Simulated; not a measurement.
# In4N4, r2SCAN: a self-consistent calculation at fixed positions

Program: an electronic-structure code (development build), plane waves with its own PAW datasets. The cell is strained, with displaced atoms. It was generated, and needn't be a real material.

## Input

Lengths are in Å, energies in eV and positions fractional. Keys for the starting density, mixing and convergence are left out.

```yaml
crystal:
  lattice:
    - [5.14968, 2.97531, 0.012762]
    - [-1.71281, 2.968814, -0.005449]
    - [0.014672, -0.001668, 5.525722]
  atoms:
    - { symbol: In, position: [0.161733, 0.507322, 0.993273] }
    - { symbol: In, position: [0.666422, 0.999303, 0.990195] }
    - { symbol: In, position: [0.340561, 0.007164, 0.508281] }
    - { symbol: In, position: [0.825133, 0.521403, 0.508154] }
    - { symbol: "N", position: [0.174494, 0.505844, 0.391915] }
    - { symbol: "N", position: [0.66176, 0.991199, 0.373882] }
    - { symbol: "N", position: [0.322136, 0.004367, 0.882526] }
    - { symbol: "N", position: [0.842418, 0.500019, 0.887717] }
kpoints:
  mp_grid: { grid: [3, 5, 3], shift: [0.0, 0.0, 0.0] }
magnetization:
  spin_polarized: true
scf:
  occupations: { method: gaussian, width: 0.0119 }
hamiltonian:
  pseudopotentials: { kind: paw }
  xc: r2scan
basis:
  ecutwfc: 500
```

## Result

- Free energy: -23986.2672 eV per cell, -2998.2834 eV per atom (its zero depends on the PAW datasets)
- Energy extrapolated to zero smearing: -23986.2672 eV per cell
- Valence electrons: 72
- k-points at the start of the run: 23
- Spin: collinear, with every site's spin moment under 0.01 μB

Electrons near each atom are the smooth valence density's integral over a sphere (radii in Å: In 1.40, N 1.02). The spheres may overlap, only waves up to 11 Å⁻¹ are summed, and the values aren't ionic charges.

| Atom | Electrons |
|---|---|
| In 1 | 12.02 |
| In 2 | 11.88 |
| In 3 | 12.03 |
| In 4 | 11.87 |
| N 5 | 4.95 |
| N 6 | 5.02 |
| N 7 | 5.04 |
| N 8 | 5.07 |

Long-wave Fourier components of the smooth valence density, as the integral over the cell of the density times exp(-iG·r), in electrons:

| h k l | d, Å | Re | Im |
|---|---|---|---|
| 1 0 0 | 5.947 | -0.44 | 0.16 |
| 0 0 1 | 5.526 | 0.05 | 2.08 |
| 1 0 1 | 4.057 | 1.74 | 0.48 |
| 1 0 -1 | 4.040 | 1.17 | -0.53 |
| 0 1 0 | 3.428 | 0.07 | 1.41 |
| 2 0 0 | 2.974 | -21.9 | -0.33 |
| 1 1 0 | 2.970 | -23.1 | 0.71 |
| 1 -1 0 | 2.969 | -21.0 | -0.88 |
| 0 1 -1 | 2.917 | -0.12 | -0.53 |
| 0 1 1 | 2.909 | 0.35 | -0.63 |
| 0 0 2 | 2.763 | 29.4 | 13.1 |
| 2 0 1 | 2.623 | -6.66 | -16.0 |
| 1 -1 1 | 2.621 | 5.74 | 14.6 |
| 1 1 -1 | 2.617 | -6.18 | 15.2 |

This state isn't known to be the ground state.
